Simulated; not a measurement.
# Sr2Cl4O8, PBE: a self-consistent calculation at fixed positions

Program: an electronic-structure code (development build), plane waves with its own PAW datasets. The cell is a slab in vacuum. It was generated, and needn't be a real material.

## Input

Lengths are in Å, energies in eV and positions fractional. Keys for the starting density, mixing and convergence are left out.

```yaml
crystal:
  lattice:
    - [8.472942, 0.0, 0.0]
    - [2.413783, 6.972122, 0.0]
    - [0.0, 0.0, 15.665803]
  atoms:
    - { symbol: Sr, position: [0.596616, 0.693545, 0.199098] }
    - { symbol: Sr, position: [0.09155, 0.673146, 0.209075] }
    - { symbol: Cl, position: [0.299887, 0.903688, 0.01872] }
    - { symbol: Cl, position: [0.437966, 0.230308, 0.126743] }
    - { symbol: Cl, position: [0.950354, 0.259106, 0.12288] }
    - { symbol: Cl, position: [0.778739, 0.895541, 0.030727] }
    - { symbol: O, position: [0.191093, 0.756819, 0.03909] }
    - { symbol: O, position: [0.403985, 0.436854, 0.179277] }
    - { symbol: O, position: [0.429818, 0.311215, 0.016588] }
    - { symbol: O, position: [0.462971, 0.78511, 0.052462] }
    - { symbol: O, position: [0.064913, 0.384288, 0.113348] }
    - { symbol: O, position: [0.264862, 0.894812, 0.226345] }
    - { symbol: O, position: [0.811647, 0.835503, 0.128962] }
    - { symbol: O, position: [0.77908, 0.371143, 0.107511] }
kpoints:
  mp_grid: { grid: [3, 3, 1], shift: [0.0, 0.5, 0.0] }
magnetization:
  spin_polarized: false
scf:
  occupations: { method: fermi_dirac }
  lower_state_search: "off"
hamiltonian:
  pseudopotentials: { kind: paw }
  xc: pbe
basis:
  ecutwfc: 420
```

## Result

- Free energy: -15929.7757 eV per cell, -1137.8411 eV per atom (its zero depends on the PAW datasets)
- Energy extrapolated to zero smearing: -15929.5590 eV per cell
- Valence electrons: 96
- k-points at the start of the run: 5
- Spin: not polarised

Electrons near each atom are the smooth valence density's integral over a sphere (radii in Å: Sr 1.40, Cl 1.28, O 0.95). The spheres may overlap, only waves up to 11 Å⁻¹ are summed, and the values aren't ionic charges.

| Atom | Electrons |
|---|---|
| Sr 1 | 7.94 |
| Sr 2 | 7.96 |
| Cl 3 | 7.40 |
| Cl 4 | 6.50 |
| Cl 5 | 7.95 |
| Cl 6 | 6.59 |
| O 7 | 5.55 |
| O 8 | 5.61 |
| O 9 | 5.35 |
| O 10 | 5.87 |
| O 11 | 5.75 |
| O 12 | 5.38 |
| O 13 | 5.74 |
| O 14 | 5.93 |

Long-wave Fourier components of the smooth valence density, as its integral over the cell times exp(-iG·r), in electrons:

| h k l | d, Å | Re | Im |
|---|---|---|---|
| 0 0 1 | 15.666 | 62.9 | -57.0 |
| 1 0 0 | 8.007 | -6.16 | -9.92 |
| 0 0 2 | 7.833 | 5.75 | -56.5 |
| 1 0 1 | 7.130 | -10.1 | -3.53 |
| 1 0 -1 | 7.130 | -0.22 | -5.20 |
| 0 1 0 | 6.972 | -2.94 | 14.3 |
| 1 1 0 | 6.395 | 2.40 | -0.61 |
| 0 1 1 | 6.370 | 10.3 | 12.4 |
| 0 1 -1 | 6.370 | -8.21 | -1.90 |
| 1 1 1 | 5.921 | -1.26 | -0.35 |
| 1 1 -1 | 5.921 | 2.19 | 1.67 |
| 1 0 2 | 5.599 | -2.43 | 0.17 |
| 1 0 -2 | 5.599 | -5.69 | 1.44 |
| 0 0 3 | 5.222 | -14.1 | -19.7 |

This state isn't known to be the ground state.
